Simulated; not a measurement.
# Pb3C6Se6, r2SCAN: a self-consistent calculation at fixed positions

Program: an electronic-structure code (development build), plane waves with its own PAW datasets. The cell is a known structure type with other elements put in, at an estimated volume. It was generated, and needn't be a real material.

## Input

Lengths are in Å, energies in eV and positions fractional. Keys for the starting density, mixing and convergence are left out.

```yaml
crystal:
  lattice:
    - [9.334291, 0.0, 0.0]
    - [-4.66714, 8.083732, 0.0]
    - [0.0, 0.0, 4.120845]
  atoms:
    - { symbol: Pb, position: [0.5, 0.5, 0.5] }
    - { symbol: Pb, position: [0.0, 0.5, 0.5] }
    - { symbol: Pb, position: [0.5, 0.0, 0.5] }
    - { symbol: C, position: [0.9108, 0.8216, 0.0] }
    - { symbol: C, position: [0.0892, 0.9108, 0.0] }
    - { symbol: C, position: [0.1784, 0.0892, 0.0] }
    - { symbol: C, position: [0.0892, 0.1784, 0.0] }
    - { symbol: C, position: [0.9108, 0.0892, 0.0] }
    - { symbol: C, position: [0.8216, 0.9108, 0.0] }
    - { symbol: Se, position: [0.79572, 0.59144, 0.0] }
    - { symbol: Se, position: [0.20428, 0.79572, 0.0] }
    - { symbol: Se, position: [0.40856, 0.20428, 0.0] }
    - { symbol: Se, position: [0.20428, 0.40856, 0.0] }
    - { symbol: Se, position: [0.79572, 0.20428, 0.0] }
    - { symbol: Se, position: [0.59144, 0.79572, 0.0] }
kpoints:
  mp_grid: { grid: [3, 3, 5], shift: [0.0, 0.0, 0.5] }
magnetization:
  spin_polarized: false
scf:
  occupations: { method: fermi_dirac, width: 0.1481 }
  lower_state_search: "off"
hamiltonian:
  pseudopotentials: { kind: paw }
  xc: r2scan
basis:
  ecutwfc: 500
```

## Result

- Free energy: -70140.3116 eV per cell, -4676.0208 eV per atom (its zero depends on the PAW datasets)
- Energy extrapolated to zero smearing: -70140.2989 eV per cell
- Valence electrons: 162
- k-points at the start of the run: 9
- Spin: not polarised

Electrons near each atom are the smooth valence density's integral over a sphere (radii in Å: Pb 1.40, C 1.06, Se 1.40). The spheres may overlap, only waves up to 11 Å⁻¹ are summed, and the values aren't ionic charges.

| Atom | Electrons |
|---|---|
| Pb 1 | 11.84 |
| Pb 2 | 11.84 |
| Pb 3 | 11.84 |
| C 4 | 4.45 |
| C 5 | 4.45 |
| C 6 | 4.45 |
| C 7 | 4.45 |
| C 8 | 4.45 |
| C 9 | 4.45 |
| Se 10 | 15.29 |
| Se 11 | 15.29 |
| Se 12 | 15.29 |
| Se 13 | 15.29 |
| Se 14 | 15.29 |
| Se 15 | 15.29 |

Long-wave Fourier components of the smooth valence density, as its integral over the cell times exp(-iG·r), in electrons:

| h k l | d, Å | Re | Im |
|---|---|---|---|
| 1 0 0 | 8.084 | -5.04 | 0.00 |
| 1 -1 0 | 8.084 | -5.04 | 0.00 |
| 0 1 0 | 8.084 | -5.04 | 0.00 |
| 2 -1 0 | 4.667 | -19.5 | 0.00 |
| 1 1 0 | 4.667 | -19.5 | 0.00 |
| 1 -2 0 | 4.667 | -19.5 | 0.00 |
| 0 0 1 | 4.121 | 65.7 | 0.00 |
| 2 0 0 | 4.042 | -2.12 | 0.00 |
| 2 -2 0 | 4.042 | -2.12 | 0.00 |
| 0 2 0 | 4.042 | -2.12 | 0.00 |
| 0 1 1 | 3.671 | 13.7 | 0.00 |
| 0 1 -1 | 3.671 | 13.7 | 0.00 |
| 1 0 1 | 3.671 | 13.7 | 0.00 |
| 1 0 -1 | 3.671 | 13.7 | 0.00 |

This state isn't known to be the ground state.
